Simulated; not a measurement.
# Se4HgIn2Pd2Eu2Tl4, r2SCAN: a self-consistent calculation at fixed positions

Program: an electronic-structure code (development build), plane waves with its own PAW datasets. The cell is a stack of two films. It was generated, and needn't be a real material.

## Input

Lengths are in Å, energies in eV and positions fractional. Keys for the starting density, mixing and convergence are left out.

```yaml
crystal:
  lattice:
    - [5.050557, 0.021956, -0.014977]
    - [2.550934, 5.896451, 0.022144]
    - [-0.038974, 0.06599, 13.2096]
  atoms:
    - { symbol: Se, position: [0.169179, 0.722247, 0.054117] }
    - { symbol: Se, position: [0.802912, 0.36631, 0.164276] }
    - { symbol: Se, position: [0.527433, 0.92267, 0.317813] }
    - { symbol: Se, position: [0.254768, 0.578978, 0.418576] }
    - { symbol: Hg, position: [0.639902, 0.256511, 0.362647] }
    - { symbol: In, position: [0.939484, 0.642081, 0.244995] }
    - { symbol: In, position: [0.245996, 0.042572, 0.119219] }
    - { symbol: Pd, position: [0.552828, 0.783308, 0.936362] }
    - { symbol: Pd, position: [0.947444, 0.948511, 0.697316] }
    - { symbol: Eu, position: [0.795277, 0.257666, 0.939288] }
    - { symbol: Eu, position: [0.680579, 0.501718, 0.700018] }
    - { symbol: Tl, position: [0.391912, 0.0895, 0.797538] }
    - { symbol: Tl, position: [0.083452, 0.672812, 0.557972] }
    - { symbol: Tl, position: [0.074129, 0.676732, 0.850084] }
    - { symbol: Tl, position: [0.383014, 0.107181, 0.606786] }
kpoints:
  mp_grid: { grid: [4, 3, 2], shift: [0.5, 0.0, 0.0] }
magnetization:
  spin_polarized: false
scf:
  occupations: { method: fermi_dirac }
  lower_state_search: standard
hamiltonian:
  pseudopotentials: { kind: paw }
  xc: r2scan
basis:
  ecutwfc: 500
```

## Result

- Free energy: -124313.4369 eV per cell, -8287.5625 eV per atom (its zero depends on the PAW datasets)
- Energy extrapolated to zero smearing: -124313.2162 eV per cell
- Valence electrons: 232
- k-points at the start of the run: 12
- Spin: not polarised

Electrons near each atom are the smooth valence density's integral over a sphere (radii in Å: Se 1.40, Hg 1.40, In 1.40, Pd 1.40, Eu 1.40, Tl 1.40). The spheres may overlap, only waves up to 11 Å⁻¹ are summed, and the values aren't ionic charges.

| Atom | Electrons |
|---|---|
| Se 1 | 15.15 |
| Se 2 | 15.24 |
| Se 3 | 15.17 |
| Se 4 | 15.86 |
| Hg 5 | 18.72 |
| In 6 | 11.62 |
| In 7 | 11.60 |
| Pd 8 | 17.35 |
| Pd 9 | 17.46 |
| Eu 10 | 14.70 |
| Eu 11 | 14.70 |
| Tl 12 | 11.56 |
| Tl 13 | 11.95 |
| Tl 14 | 11.45 |
| Tl 15 | 11.41 |

Long-wave Fourier components of the smooth valence density, as its integral over the cell times exp(-iG·r), in electrons:

| h k l | d, Å | Re | Im |
|---|---|---|---|
| 0 0 1 | 13.209 | 9.76 | 3.04 |
| 0 0 2 | 6.604 | -15.4 | 8.93 |
| 0 1 0 | 5.885 | 2.62 | 18.5 |
| 0 1 1 | 5.396 | -2.89 | 22.3 |
| 0 1 -1 | 5.356 | 14.9 | -5.32 |
| 1 1 0 | 4.656 | 15.2 | 7.27 |
| 1 0 0 | 4.627 | -3.04 | 7.70 |
| 0 1 2 | 4.416 | -11.5 | 7.45 |
| 0 0 3 | 4.403 | 28.4 | -3.98 |
| 1 1 -1 | 4.393 | 5.53 | -39.5 |
| 1 1 1 | 4.389 | 4.61 | -34.6 |
| 1 0 -1 | 4.379 | 7.35 | -0.26 |
| 0 1 -2 | 4.372 | -9.29 | 16.9 |
| 1 0 1 | 4.354 | 11.0 | 13.7 |

This state isn't known to be the ground state.
